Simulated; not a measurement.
# O7Sc2Si2, r2SCAN: a self-consistent calculation at fixed positions

Program: an electronic-structure code (development build), plane waves with its own PAW datasets. The cell is a slab in vacuum. It was generated, and needn't be a real material.

## Input

Lengths are in Å, energies in eV and positions fractional. Keys for the starting density, mixing and convergence are left out.

```yaml
crystal:
  lattice:
    - [5.140002, 0.0, 0.0]
    - [-1.015155, 5.10001, 0.0]
    - [0.0, 0.0, 21.0935482]
  atoms:
    - { symbol: O, position: [0.445474, 0.124372, 0.48150607] }
    - { symbol: O, position: [0.995025, 0.726828, 0.58601795] }
    - { symbol: O, position: [0.724326, 0.038514, 0.57384738] }
    - { symbol: O, position: [0.149228, 0.489776, 0.48856018] }
    - { symbol: O, position: [0.016252, 0.041301, 0.42216756] }
    - { symbol: O, position: [0.57227, 0.541169, 0.59703318] }
    - { symbol: O, position: [0.626936, 0.650509, 0.47124675] }
    - { symbol: Sc, position: [0.419165, 0.778876, 0.5291279] }
    - { symbol: Sc, position: [0.782624, 0.427859, 0.53007527] }
    - { symbol: Si, position: [0.292552, 0.272811, 0.43714062] }
    - { symbol: Si, position: [0.813411, 0.801863, 0.40296682] }
kpoints:
  mp_grid: { grid: [4, 4, 1], shift: [0.5, 0.0, 0.0] }
magnetization:
  spin_polarized: false
scf:
  occupations: { method: fermi_dirac }
  lower_state_search: "off"
hamiltonian:
  pseudopotentials: { kind: paw }
  xc: r2scan
efield:
  axis: 3
  dipole_correction: true
basis:
  ecutwfc: 500
```

## Result

- Free energy: -9539.4376 eV per cell, -867.2216 eV per atom (its zero depends on the PAW datasets)
- Energy extrapolated to zero smearing: -9539.3222 eV per cell
- Valence electrons: 72
- k-points at the start of the run: 8
- Spin: not polarised

Electrons near each atom are the smooth valence density's integral over a sphere (radii in Å: O 0.95, Sc 1.40, Si 1.40). The spheres may overlap, only waves up to 11 Å⁻¹ are summed, and the values aren't ionic charges.

| Atom | Electrons |
|---|---|
| O 1 | 5.95 |
| O 2 | 5.35 |
| O 3 | 5.44 |
| O 4 | 5.80 |
| O 5 | 6.01 |
| O 6 | 5.48 |
| O 7 | 5.92 |
| Sc 8 | 10.40 |
| Sc 9 | 10.29 |
| Si 10 | 5.59 |
| Si 11 | 4.81 |

Long-wave Fourier components of the smooth valence density, as the integral over the cell of the density times exp(-iG·r), in electrons:

| h k l | d, Å | Re | Im |
|---|---|---|---|
| 0 0 1 | 21.093 | -66.3 | 4.58 |
| 0 0 2 | 10.547 | 51.4 | -8.06 |
| 0 0 3 | 7.031 | -32.2 | 9.47 |
| 0 0 4 | 5.273 | 14.5 | -8.33 |
| 0 1 0 | 5.100 | -6.09 | 9.00 |
| 1 0 0 | 5.041 | -6.13 | 9.40 |
| 0 1 1 | 4.957 | 2.44 | -12.2 |
| 0 1 -1 | 4.957 | 9.73 | -3.45 |
| 1 0 1 | 4.903 | 2.10 | -11.1 |
| 1 0 -1 | 4.903 | 10.8 | -4.79 |
| 0 1 2 | 4.591 | 0.30 | 12.0 |
| 0 1 -2 | 4.591 | -12.6 | -2.34 |
| 1 0 2 | 4.548 | 0.57 | 9.42 |
| 1 0 -2 | 4.548 | -15.0 | -0.91 |

This state isn't known to be the ground state.
